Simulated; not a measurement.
# CN2B2OH3, PBE: a self-consistent calculation at fixed positions

Program: an electronic-structure code (development build), plane waves with its own PAW datasets. The system is an isolated atom, molecule or cluster in a periodic box.

## Input

Lengths are in Å, energies in eV and positions fractional. Keys for the starting density, mixing and convergence are left out.

```yaml
crystal:
  lattice:
    - [13.750033, 0.0, 0.0]
    - [0.0, 11.982716, 0.0]
    - [0.0, 0.0, 9.5734]
  atoms:
    - { symbol: C, position: [0.410535322, 0.584020131, 0.578968498], spin: 1.0 }
    - { symbol: "N", position: [0.320474639, 0.575050599, 0.489060833], spin: 0.0 }
    - { symbol: B, position: [0.490322909, 0.498239479, 0.526603127], spin: 0.0 }
    - { symbol: B, position: [0.563781358, 0.415827448, 0.481052218], spin: 0.0 }
    - { symbol: "N", position: [0.640591138, 0.330559178, 0.43645046], spin: 0.0 }
    - { symbol: O, position: [0.721343677, 0.358530873, 0.421031502], spin: 0.0 }
    - { symbol: H, position: [0.439484105, 0.669440822, 0.564949679], spin: 0.0 }
    - { symbol: H, position: [0.286062039, 0.504416773, 0.522528372], spin: 0.0 }
    - { symbol: H, position: [0.278656323, 0.638397802, 0.51635661], spin: 0.0 }
kpoints:
  mp_grid: { grid: [1, 1, 1], shift: [0.0, 0.0, 0.0] }
magnetization:
  spin_polarized: true
scf:
  occupations: { method: gaussian, width: 0.0245 }
hamiltonian:
  pseudopotentials: { kind: paw }
  xc: pbe
basis:
  ecutwfc: 420
```

## Result

- Free energy: -1937.9700 eV per cell, -215.3300 eV per atom (its zero depends on the PAW datasets)
- Energy extrapolated to zero smearing: -1937.9700 eV per cell
- Valence electrons: 29
- k-points at the start of the run: 1
- Spin: collinear
- Total spin moment of the cell: about 1.0 μB

Electrons near each atom are the smooth valence density's integral over a sphere (radii in Å: C 1.06, N 1.02, B 1.15, O 0.95, H 0.66). The spheres may overlap, only waves up to 11 Å⁻¹ are summed, and the values aren't ionic charges. The spin moments are the program's own, from other spheres that don't overlap.

| Atom | Electrons | Spin moment, μB |
|---|---|---|
| C 1 | 4.17 | 0.10 |
| N 2 | 5.38 | 0.04 |
| B 3 | 3.11 | -0.10 |
| B 4 | 3.21 | -0.06 |
| N 5 | 5.72 | 0.23 |
| O 6 | 6.01 | 0.35 |
| H 7 | 0.84 | -0.01 |
| H 8 | 0.95 | 0.00 |
| H 9 | 1.02 | 0.00 |

Long-wave Fourier components of the smooth valence density, as its integral over the cell times exp(-iG·r), in electrons:

| h k l | d, Å | Re | Im |
|---|---|---|---|
| 1 0 0 | 13.750 | -16.4 | 1.87 |
| 0 1 0 | 11.983 | -21.1 | -4.57 |
| 0 0 1 | 9.573 | -25.7 | -2.50 |
| 1 1 0 | 9.034 | 24.6 | 2.41 |
| 1 -1 0 | 9.034 | 0.24 | -0.19 |
| 1 0 1 | 7.857 | 19.7 | -1.43 |
| 1 0 -1 | 7.857 | 9.40 | -0.93 |
| 0 1 1 | 7.479 | 13.9 | 4.70 |
| 0 1 -1 | 7.479 | 23.7 | 2.93 |
| 2 0 0 | 6.875 | -4.07 | 0.32 |
| 1 1 1 | 6.570 | -22.4 | -4.63 |
| 1 1 -1 | 6.570 | -21.0 | -0.37 |
| 1 -1 1 | 6.570 | -5.86 | 3.29 |
| 1 -1 -1 | 6.570 | 5.23 | -3.63 |

This state isn't known to be the ground state.
